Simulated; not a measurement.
# S4Sc3K3, CAM-B3LYP: a self-consistent calculation at fixed positions

Program: an electronic-structure code (development build), plane waves with its own PAW datasets. The system is an isolated atom, molecule or cluster in a periodic box.

## Input

Lengths are in Å, energies in eV and positions fractional. Keys for the starting density, mixing and convergence are left out.

```yaml
crystal:
  lattice:
    - [16.115055, 0.0, 0.0]
    - [0.0, 16.115055, 0.0]
    - [0.0, 0.0, 16.115055]
  atoms:
    - { symbol: S, position: [0.5, 0.361714425, 0.323994518] }
    - { symbol: Sc, position: [0.38024138, 0.430857213, 0.411997259] }
    - { symbol: S, position: [0.38024138, 0.569142666, 0.323994518] }
    - { symbol: Sc, position: [0.61975862, 0.430857213, 0.411997259] }
    - { symbol: S, position: [0.5, 0.5, 0.5] }
    - { symbol: S, position: [0.61975862, 0.569142666, 0.323994518] }
    - { symbol: K, position: [0.5, 0.361714571, 0.639523866] }
    - { symbol: Sc, position: [0.5, 0.638285453, 0.411997259] }
    - { symbol: K, position: [0.38024138, 0.569142811, 0.639523866] }
    - { symbol: K, position: [0.61975862, 0.569142811, 0.639523866] }
kpoints:
  mp_grid: { grid: [1, 1, 1], shift: [0, 0, 0] }
magnetization:
  spin_polarized: false
scf:
  occupations: { method: fermi_dirac, width: 0.0241 }
hamiltonian:
  pseudopotentials: { kind: paw }
  xc: cam_b3lyp
basis:
  ecutwfc: 420
```

## Result

- Free energy: -14688.2302 eV per cell, -1468.8230 eV per atom (its zero depends on the PAW datasets)
- Valence electrons: 84
- k-points at the start of the run: 1
- Spin: not polarised

Electrons near each atom are the smooth valence density's integral over a sphere (radii in Å: S 1.32, Sc 1.40, K 1.40). The spheres may overlap, only waves up to 11 Å⁻¹ are summed, and the values aren't ionic charges.

| Atom | Electrons |
|---|---|
| S 1 | 5.18 |
| Sc 2 | 9.21 |
| S 3 | 5.20 |
| Sc 4 | 9.21 |
| S 5 | 5.39 |
| S 6 | 5.20 |
| K 7 | 7.79 |
| Sc 8 | 9.19 |
| K 9 | 7.80 |
| K 10 | 7.80 |

Long-wave Fourier components of the smooth valence density, as its integral over the cell times exp(-iG·r), in electrons:

| h k l | d, Å | Re | Im |
|---|---|---|---|
| 0 0 1 | 16.115 | -57.5 | -13.3 |
| 0 1 0 | 16.115 | -68.0 | 0.53 |
| 1 0 0 | 16.115 | -68.2 | 0.00 |
| 0 1 1 | 11.395 | 46.3 | 10.5 |
| 0 1 -1 | 11.395 | 47.4 | -10.6 |
| 1 0 1 | 11.395 | 47.1 | 10.5 |
| 1 0 -1 | 11.395 | 47.1 | -10.5 |
| 1 1 0 | 11.395 | 54.3 | 0.50 |
| 1 -1 0 | 11.395 | 54.3 | -0.50 |
| 1 1 1 | 9.304 | -38.4 | -7.98 |
| 1 1 -1 | 9.304 | -37.2 | 8.34 |
| 1 -1 1 | 9.304 | -37.2 | -8.34 |
| 1 -1 -1 | 9.304 | -38.4 | 7.98 |
| 0 0 2 | 8.057 | 4.49 | 15.7 |

This state isn't known to be the ground state.
